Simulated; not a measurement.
# N3O6CdCs, LDA with spin-orbit coupling: a self-consistent calculation at fixed positions

Program: an electronic-structure code (development build), plane waves with its own PAW datasets. The cell is strained, with displaced atoms. It was generated, and needn't be a real material.

## Input

Lengths are in Å, energies in eV and positions fractional. Keys for the starting density, mixing and convergence are left out.

```yaml
crystal:
  lattice:
    - [3.869689, 2.230534, 3.124753]
    - [-3.890761, 2.251025, 3.136133]
    - [0.00721, -4.471815, 3.123509]
  atoms:
    - { symbol: "N", position: [0.05991, 0.098386, 0.487941] }
    - { symbol: "N", position: [0.486999, 0.057459, 0.082658] }
    - { symbol: "N", position: [0.091285, 0.496912, 0.040935] }
    - { symbol: O, position: [0.870425, 0.99976, 0.593625] }
    - { symbol: O, position: [0.619726, 0.870246, 0.004525] }
    - { symbol: O, position: [0.017185, 0.610813, 0.871279] }
    - { symbol: Cd, position: [0.019808, 0.025723, 0.010586] }
    - { symbol: O, position: [0.244882, 0.083631, 0.566429] }
    - { symbol: O, position: [0.568334, 0.23469, 0.076138] }
    - { symbol: O, position: [0.075335, 0.55624, 0.255265] }
    - { symbol: Cs, position: [0.552092, 0.563172, 0.558448] }
kpoints:
  mp_grid: { grid: [4, 4, 4], shift: [0.0, 0.5, 0.5] }
magnetization:
  noncollinear: true
  spin_orbit: true
scf:
  occupations: { method: gaussian, width: 0.1291 }
hamiltonian:
  pseudopotentials: { kind: paw_fr }
  xc: lda
basis:
  ecutwfc: 420
```

## Result

- Free energy: -18071.7400 eV per cell, -1642.8855 eV per atom (its zero depends on the PAW datasets)
- Energy extrapolated to zero smearing: -18071.7400 eV per cell
- Valence electrons: 80
- k-points at the start of the run: 32
- Spin: spinor wavefunctions, with every site's spin moment under 0.01 μB

Electrons near each atom are the smooth valence density's integral over a sphere (radii in Å: N 1.02, O 0.95, Cd 1.40, Cs 1.40). The spheres may overlap, only waves up to 11 Å⁻¹ are summed, and the values aren't ionic charges.

| Atom | Electrons |
|---|---|
| N 1 | 6.52 |
| N 2 | 6.61 |
| N 3 | 6.38 |
| O 4 | 5.85 |
| O 5 | 5.82 |
| O 6 | 6.07 |
| Cd 7 | 18.59 |
| O 8 | 6.30 |
| O 9 | 6.39 |
| O 10 | 5.99 |
| Cs 11 | 6.68 |

Long-wave Fourier components of the smooth valence density, as its integral over the cell times exp(-iG·r), in electrons:

| h k l | d, Å | Re | Im |
|---|---|---|---|
| 0 1 0 | 5.481 | 19.8 | -3.19 |
| 0 0 1 | 5.454 | 19.4 | -1.44 |
| 1 0 0 | 5.451 | 19.9 | -2.91 |
| 0 1 -1 | 3.885 | 12.4 | -2.07 |
| 1 -1 0 | 3.880 | 11.8 | 0.38 |
| 1 0 -1 | 3.868 | 10.6 | 0.76 |
| 1 1 0 | 3.849 | 4.26 | 3.29 |
| 0 1 1 | 3.847 | 5.35 | 3.05 |
| 1 0 1 | 3.843 | 5.86 | 3.68 |
| 1 -1 1 | 3.166 | -6.18 | 7.64 |
| 1 1 -1 | 3.162 | -5.63 | 6.26 |
| 1 -1 -1 | 3.158 | -6.59 | -7.26 |
| 1 1 1 | 3.128 | 1.73 | 12.5 |
| 0 2 0 | 2.740 | 25.2 | -16.9 |

This state isn't known to be the ground state.
